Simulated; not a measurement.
# Sr2Cu3N2O2, r2SCAN0: a self-consistent calculation at fixed positions

Program: an electronic-structure code (development build), plane waves with its own PAW datasets. The cell is a known structure type with other elements put in, then strained and with its atoms displaced. It was generated, and needn't be a real material.

## Input

Lengths are in Å, energies in eV and positions fractional. Keys for the starting density, mixing and convergence are left out.

```yaml
crystal:
  lattice:
    - [0.011162, 3.731571, -0.056866]
    - [3.850935, 0.011162, 0.033127]
    - [1.854072, 2.003504, -8.683369]
  atoms:
    - { symbol: Sr, position: [0.601179, 0.595938, 0.817613] }
    - { symbol: Sr, position: [0.419554, 0.41161, 0.178585] }
    - { symbol: Cu, position: [0.98903, 0.996662, 0.007476] }
    - { symbol: "N", position: [0.186067, 0.167328, 0.658931] }
    - { symbol: "N", position: [0.842124, 0.821423, 0.336498] }
    - { symbol: Cu, position: [0.252707, 0.758351, 0.497927] }
    - { symbol: Cu, position: [0.752411, 0.241961, 0.506737] }
    - { symbol: O, position: [0.994986, 0.506989, 0.006176] }
    - { symbol: O, position: [0.49019, 0.995016, 0.998396] }
kpoints:
  mp_grid: { grid: [4, 3, 1], shift: [0, 0, 0] }
magnetization:
  spin_polarized: false
scf:
  occupations: { method: fermi_dirac }
hamiltonian:
  pseudopotentials: { kind: paw }
  xc: r2scan0
basis:
  ecutwfc: 500
```

## Result

The hybrid ran on the mesh above. Its free energy and density were then corrected to a 5×5×2 mesh, by adding the change that an r2SCAN run showed between the two meshes.

- Free energy: -28900.6208 eV per cell, -3211.1801 eV per atom (its zero depends on the PAW datasets)
- Valence electrons: 99
- k-points at the start of the run: 7
- Spin: not polarised

Electrons near each atom are the smooth valence density's integral over a sphere (radii in Å: Sr 1.40, Cu 1.40, N 1.02, O 0.95). The spheres may overlap, only waves up to 11 Å⁻¹ are summed, and the values aren't ionic charges.

| Atom | Electrons |
|---|---|
| Sr 1 | 8.13 |
| Sr 2 | 8.17 |
| Cu 3 | 19.54 |
| N 4 | 4.50 |
| N 5 | 4.47 |
| Cu 6 | 18.39 |
| Cu 7 | 18.40 |
| O 8 | 5.81 |
| O 9 | 5.81 |

Long-wave Fourier components of the smooth valence density, as its integral over the cell times exp(-iG·r), in electrons:

| h k l | d, Å | Re | Im |
|---|---|---|---|
| 0 0 1 | 8.668 | -4.25 | -0.48 |
| 0 0 2 | 4.334 | 47.9 | -3.14 |
| 0 1 0 | 3.773 | 11.3 | 1.07 |
| 0 1 1 | 3.745 | 9.07 | 0.56 |
| 1 0 1 | 3.670 | 9.03 | 0.20 |
| 1 0 0 | 3.624 | 9.64 | 1.21 |
| 0 1 -1 | 3.231 | 6.69 | 0.88 |
| 1 0 2 | 3.179 | 10.6 | -0.67 |
| 0 1 2 | 3.179 | 8.75 | -0.69 |
| 1 0 -1 | 3.091 | 9.72 | 2.41 |
| 0 0 3 | 2.889 | -7.64 | -1.14 |
| 1 1 1 | 2.688 | -8.27 | 0.40 |
| 1 -1 0 | 2.671 | -8.31 | -0.44 |
| 0 1 -2 | 2.599 | 27.1 | 1.22 |

This state isn't known to be the ground state.
